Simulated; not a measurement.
# Rh6As4Yb, a composed functional +U: a self-consistent calculation at fixed positions

Program: an electronic-structure code (development build), plane waves with its own PAW datasets. The cell is strained, with displaced atoms. It was generated, and needn't be a real material.

## Input

Lengths are in Å, energies in eV and positions fractional. Keys for the starting density, mixing and convergence are left out.

```yaml
crystal:
  lattice:
    - [7.173823, 0.143026, 0.011032]
    - [-3.463048, 5.968923, -0.106296]
    - [0.005747, -0.060624, 3.676444]
  atoms:
    - { symbol: Rh, position: [0.197449, 0.783934, 0.500615] }
    - { symbol: Rh, position: [0.602168, 0.796311, 0.503504] }
    - { symbol: Rh, position: [0.198404, 0.404689, 0.509614] }
    - { symbol: As, position: [0.809979, 0.186145, 0.489323] }
    - { symbol: As, position: [0.380927, 0.18721, 0.499091] }
    - { symbol: As, position: [0.810329, 0.625381, 0.506893] }
    - { symbol: As, position: [0.342772, 0.669858, 0.027356] }
    - { symbol: Yb, position: [0.996428, 0.002114, 0.992667] }
    - { symbol: Rh, position: [0.526627, 0.457739, 0.017126] }
    - { symbol: Rh, position: [0.928806, 0.480861, 0.989921] }
    - { symbol: Rh, position: [0.534941, 0.072587, 0.02345] }
kpoints:
  mp_grid: { grid: [3, 3, 5], shift: [0.0, 0.5, 0.0] }
magnetization:
  spin_polarized: false
scf:
  occupations: { method: methfessel_paxton, width: 0.0484 }
hamiltonian:
  pseudopotentials: { kind: paw }
  xc: { exchange: r2scan, correlation: pbesol }
  hubbard:
    projectors: all-electron-ortho-atomic
    sites: [{ species: Yb, l: f, u_eff: 2.15 }]
basis:
  ecutwfc: 500
```

## Result

- Free energy: -71843.8916 eV per cell, -6531.2629 eV per atom (its zero depends on the PAW datasets)
- Energy extrapolated to zero smearing: -71843.8917 eV per cell
- Valence electrons: 186
- k-points at the start of the run: 23
- Spin: not polarised

Electrons near each atom are the smooth valence density's integral over a sphere (radii in Å: Rh 1.40, As 1.40, Yb 1.40). The spheres may overlap, only waves up to 11 Å⁻¹ are summed, and the values aren't ionic charges.

| Atom | Electrons |
|---|---|
| Rh 1 | 16.75 |
| Rh 2 | 16.80 |
| Rh 3 | 16.72 |
| As 4 | 14.65 |
| As 5 | 14.73 |
| As 6 | 14.77 |
| As 7 | 15.04 |
| Yb 8 | 22.22 |
| Rh 9 | 16.69 |
| Rh 10 | 16.61 |
| Rh 11 | 16.67 |

Eigenvalues of the Hubbard occupation matrices (for one spin):

- Yb 8 4f: 0.98 0.98 0.98 0.98 0.99 0.99 0.99

Long-wave Fourier components of the smooth valence density, as its integral over the cell times exp(-iG·r), in electrons:

| h k l | d, Å | Re | Im |
|---|---|---|---|
| 1 0 0 | 6.276 | -4.20 | -2.14 |
| 1 -1 0 | 6.057 | -3.17 | 3.32 |
| 0 1 0 | 6.034 | -4.92 | 4.50 |
| 0 0 1 | 3.675 | -4.68 | -2.74 |
| 2 -1 0 | 3.585 | 6.12 | 1.18 |
| 1 1 0 | 3.571 | 4.80 | 3.63 |
| 1 -2 0 | 3.449 | 7.21 | 2.87 |
| 1 0 -1 | 3.190 | 1.77 | -1.91 |
| 0 1 -1 | 3.186 | 3.27 | -3.62 |
| 1 -1 1 | 3.170 | 4.10 | -2.44 |
| 1 0 1 | 3.152 | 0.72 | 8.48 |
| 2 0 0 | 3.138 | 11.6 | 10.7 |
| 1 -1 -1 | 3.114 | 2.37 | -6.98 |
| 0 1 1 | 3.093 | 2.68 | -4.40 |

This state isn't known to be the ground state.
